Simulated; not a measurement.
# ZrRh3B, PBE: a self-consistent calculation at fixed positions

Program: an electronic-structure code (development build), plane waves with its own PAW datasets. The cell is a known structure type with other elements put in, then strained and with its atoms displaced. It was generated, and needn't be a real material.

## Input

Lengths are in Å, energies in eV and positions fractional. Keys for the starting density, mixing and convergence are left out.

```yaml
crystal:
  lattice:
    - [4.123656, -0.066948, -0.055422]
    - [-0.066948, 4.066075, 0.059087]
    - [-0.055422, 0.059087, 4.034196]
  atoms:
    - { symbol: Zr, position: [0.042533, 0.04303, 0.997039] }
    - { symbol: Rh, position: [0.95912, 0.505597, 0.547831] }
    - { symbol: Rh, position: [0.483097, 0.978905, 0.455848] }
    - { symbol: Rh, position: [0.523805, 0.545887, 0.938655] }
    - { symbol: B, position: [0.487331, 0.538448, 0.514692] }
kpoints:
  mp_grid: { grid: [5, 5, 5], shift: [0.5, 0.5, 0.5] }
magnetization:
  spin_polarized: false
scf:
  occupations: { method: fermi_dirac }
  lower_state_search: "off"
hamiltonian:
  pseudopotentials: { kind: paw }
  xc: pbe
basis:
  ecutwfc: 420
```

## Result

- Free energy: -23549.3554 eV per cell, -4709.8711 eV per atom (its zero depends on the PAW datasets)
- Energy extrapolated to zero smearing: -23549.3427 eV per cell
- Valence electrons: 66
- k-points at the start of the run: 63
- Spin: not polarised

Electrons near each atom are the smooth valence density's integral over a sphere (radii in Å: Zr 1.40, Rh 1.40, B 1.15). The spheres may overlap, only waves up to 11 Å⁻¹ are summed, and the values aren't ionic charges.

| Atom | Electrons |
|---|---|
| Zr 1 | 10.10 |
| Rh 2 | 16.78 |
| Rh 3 | 16.83 |
| Rh 4 | 17.00 |
| B 5 | 4.47 |

Long-wave Fourier components of the smooth valence density, as its integral over the cell times exp(-iG·r), in electrons:

| h k l | d, Å | Re | Im |
|---|---|---|---|
| 1 0 0 | 4.121 | -7.69 | 1.65 |
| 0 1 0 | 4.063 | -6.97 | 4.30 |
| 0 0 1 | 4.032 | -7.03 | 5.57 |
| 1 -1 0 | 2.941 | -3.21 | -0.83 |
| 1 0 -1 | 2.921 | -0.81 | -3.36 |
| 0 1 1 | 2.904 | -3.38 | -10.6 |
| 1 1 0 | 2.848 | -4.69 | -12.2 |
| 1 0 1 | 2.845 | -4.11 | 0.46 |
| 0 1 -1 | 2.822 | -1.75 | 8.78 |
| 1 -1 -1 | 2.422 | 27.3 | -0.42 |
| 1 -1 1 | 2.333 | 26.6 | 6.05 |
| 1 1 1 | 2.328 | 26.3 | 1.33 |
| 1 1 -1 | 2.324 | 23.5 | -4.31 |
| 2 0 0 | 2.060 | 23.0 | 1.26 |

This state isn't known to be the ground state.
